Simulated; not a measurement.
# O7SrAl2Si2, r2SCAN: a self-consistent calculation at fixed positions

Program: an electronic-structure code (development build), plane waves with its own PAW datasets. The cell is a known structure type with other elements put in, then strained and with its atoms displaced. It was generated, and needn't be a real material.

## Input

Lengths are in Å, energies in eV and positions fractional. Keys for the starting density, mixing and convergence are left out.

```yaml
crystal:
  lattice:
    - [2.635721, 4.539255, 0.000318]
    - [-2.570743, 4.50174, 0.006507]
    - [-0.031729, -3.00725, 8.429021]
  atoms:
    - { symbol: O, position: [0.487994, 0.52324, 0.49676] }
    - { symbol: O, position: [0.324588, 0.957694, 0.78138] }
    - { symbol: O, position: [0.506456, 0.316057, 0.783254] }
    - { symbol: O, position: [0.932079, 0.481837, 0.776875] }
    - { symbol: O, position: [0.471888, 0.054463, 0.188737] }
    - { symbol: O, position: [0.085748, 0.658183, 0.206325] }
    - { symbol: O, position: [0.69336, 0.462179, 0.212221] }
    - { symbol: Sr, position: [0.00866, 0.996084, 0.012707] }
    - { symbol: Al, position: [0.561406, 0.622447, 0.728414] }
    - { symbol: Al, position: [0.427687, 0.434746, 0.289424] }
    - { symbol: Si, position: [0.694119, 0.743819, 0.178763] }
    - { symbol: Si, position: [0.23817, 0.290594, 0.794998] }
kpoints:
  mp_grid: { grid: [4, 4, 2], shift: [0.5, 0.5, 0.5] }
magnetization:
  spin_polarized: false
scf:
  occupations: { method: fermi_dirac }
  lower_state_search: "off"
hamiltonian:
  pseudopotentials: { kind: paw }
  xc: r2scan
basis:
  ecutwfc: 500
```

## Result

- Free energy: -9903.0068 eV per cell, -825.2506 eV per atom (its zero depends on the PAW datasets)
- Energy extrapolated to zero smearing: -9902.9621 eV per cell
- Valence electrons: 66
- k-points at the start of the run: 16
- Spin: not polarised

Electrons near each atom are the smooth valence density's integral over a sphere (radii in Å: O 0.95, Sr 1.40, Al 1.40, Si 1.40). The spheres may overlap, only waves up to 11 Å⁻¹ are summed, and the values aren't ionic charges.

| Atom | Electrons |
|---|---|
| O 1 | 5.74 |
| O 2 | 6.09 |
| O 3 | 5.93 |
| O 4 | 6.15 |
| O 5 | 6.06 |
| O 6 | 5.86 |
| O 7 | 5.94 |
| Sr 8 | 7.97 |
| Al 9 | 4.48 |
| Al 10 | 4.37 |
| Si 11 | 6.78 |
| Si 12 | 8.46 |

Long-wave Fourier components of the smooth valence density, as its integral over the cell times exp(-iG·r), in electrons:

| h k l | d, Å | Re | Im |
|---|---|---|---|
| 0 0 1 | 8.431 | 12.6 | -0.20 |
| 1 0 0 | 4.467 | -7.28 | -1.92 |
| 1 1 -1 | 4.449 | -8.25 | 2.25 |
| 0 1 0 | 4.417 | -7.05 | -1.12 |
| 1 0 -1 | 4.275 | 3.86 | 0.41 |
| 1 1 0 | 4.258 | 3.70 | -2.64 |
| 0 1 -1 | 4.222 | 3.62 | -1.16 |
| 0 0 2 | 4.216 | -20.3 | -4.02 |
| 1 0 1 | 3.686 | 14.3 | -0.36 |
| 1 1 -2 | 3.675 | 15.0 | 0.19 |
| 0 1 1 | 3.662 | 17.3 | -0.28 |
| 1 0 -2 | 3.381 | 2.04 | 0.68 |
| 1 1 1 | 3.373 | 2.23 | -1.77 |
| 0 1 -2 | 3.351 | 2.66 | 4.78 |

This state isn't known to be the ground state.
